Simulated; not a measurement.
# Cs2MoCl6, LDA: a self-consistent calculation at fixed positions

Program: an electronic-structure code (development build), plane waves with its own PAW datasets. The cell is a slab in vacuum. It was generated, and needn't be a real material.

## Input

Lengths are in Å, energies in eV and positions fractional. Keys for the starting density, mixing and convergence are left out.

```yaml
crystal:
  lattice:
    - [7.220088, 0.0, 0.0]
    - [3.589009, 6.260823, 0.0]
    - [0.0, 0.0, 18.7124817]
  atoms:
    - { symbol: Cs, position: [0.379521, 0.375583, 0.45765852] }
    - { symbol: Cs, position: [0.050285, 0.043316, 0.61336704] }
    - { symbol: Mo, position: [0.020252, 0.057179, 0.38213369] }
    - { symbol: Cl, position: [0.342212, 0.88518, 0.44820825] }
    - { symbol: Cl, position: [0.500104, 0.102513, 0.61755411] }
    - { symbol: Cl, position: [0.081255, 0.52913, 0.61786631] }
    - { symbol: Cl, position: [0.875607, 0.375476, 0.45109834] }
    - { symbol: Cl, position: [0.523295, 0.547733, 0.61570602] }
    - { symbol: Cl, position: [0.888999, 0.892224, 0.45105417] }
kpoints:
  mp_grid: { grid: [3, 3, 1], shift: [0.5, 0.5, 0.0] }
magnetization:
  spin_polarized: false
scf:
  occupations: { method: fermi_dirac }
hamiltonian:
  pseudopotentials: { kind: paw }
  xc: lda
basis:
  ecutwfc: 420
```

## Result

- Free energy: -22120.8476 eV per cell, -2457.8720 eV per atom (its zero depends on the PAW datasets)
- Energy extrapolated to zero smearing: -22120.5527 eV per cell
- Valence electrons: 74
- k-points at the start of the run: 5
- Spin: not polarised

Electrons near each atom are the smooth valence density's integral over a sphere (radii in Å: Cs 1.40, Mo 1.40, Cl 1.28). The spheres may overlap, only waves up to 11 Å⁻¹ are summed, and the values aren't ionic charges.

| Atom | Electrons |
|---|---|
| Cs 1 | 6.66 |
| Cs 2 | 6.66 |
| Mo 3 | 12.54 |
| Cl 4 | 6.15 |
| Cl 5 | 5.99 |
| Cl 6 | 5.98 |
| Cl 7 | 6.14 |
| Cl 8 | 5.99 |
| Cl 9 | 6.20 |

Long-wave Fourier components of the smooth valence density, as the integral over the cell of the density times exp(-iG·r), in electrons:

| h k l | d, Å | Re | Im |
|---|---|---|---|
| 0 0 1 | 18.712 | -60.1 | 1.98 |
| 0 0 2 | 9.356 | 27.0 | 0.71 |
| 1 0 0 | 6.264 | 11.9 | -7.11 |
| 0 1 0 | 6.261 | 10.7 | -7.80 |
| 1 1 0 | 6.246 | 14.0 | -3.76 |
| 0 0 3 | 6.237 | 6.16 | -8.50 |
| 1 0 1 | 5.940 | -7.47 | -3.09 |
| 1 0 -1 | 5.940 | -10.2 | 14.1 |
| 0 1 1 | 5.937 | -9.00 | -2.20 |
| 0 1 -1 | 5.937 | -6.68 | 14.2 |
| 1 1 1 | 5.924 | -15.7 | -4.15 |
| 1 1 -1 | 5.924 | -5.97 | 9.44 |
| 1 0 2 | 5.205 | -0.05 | 10.6 |
| 1 0 -2 | 5.205 | 3.54 | -14.1 |

This state isn't known to be the ground state.
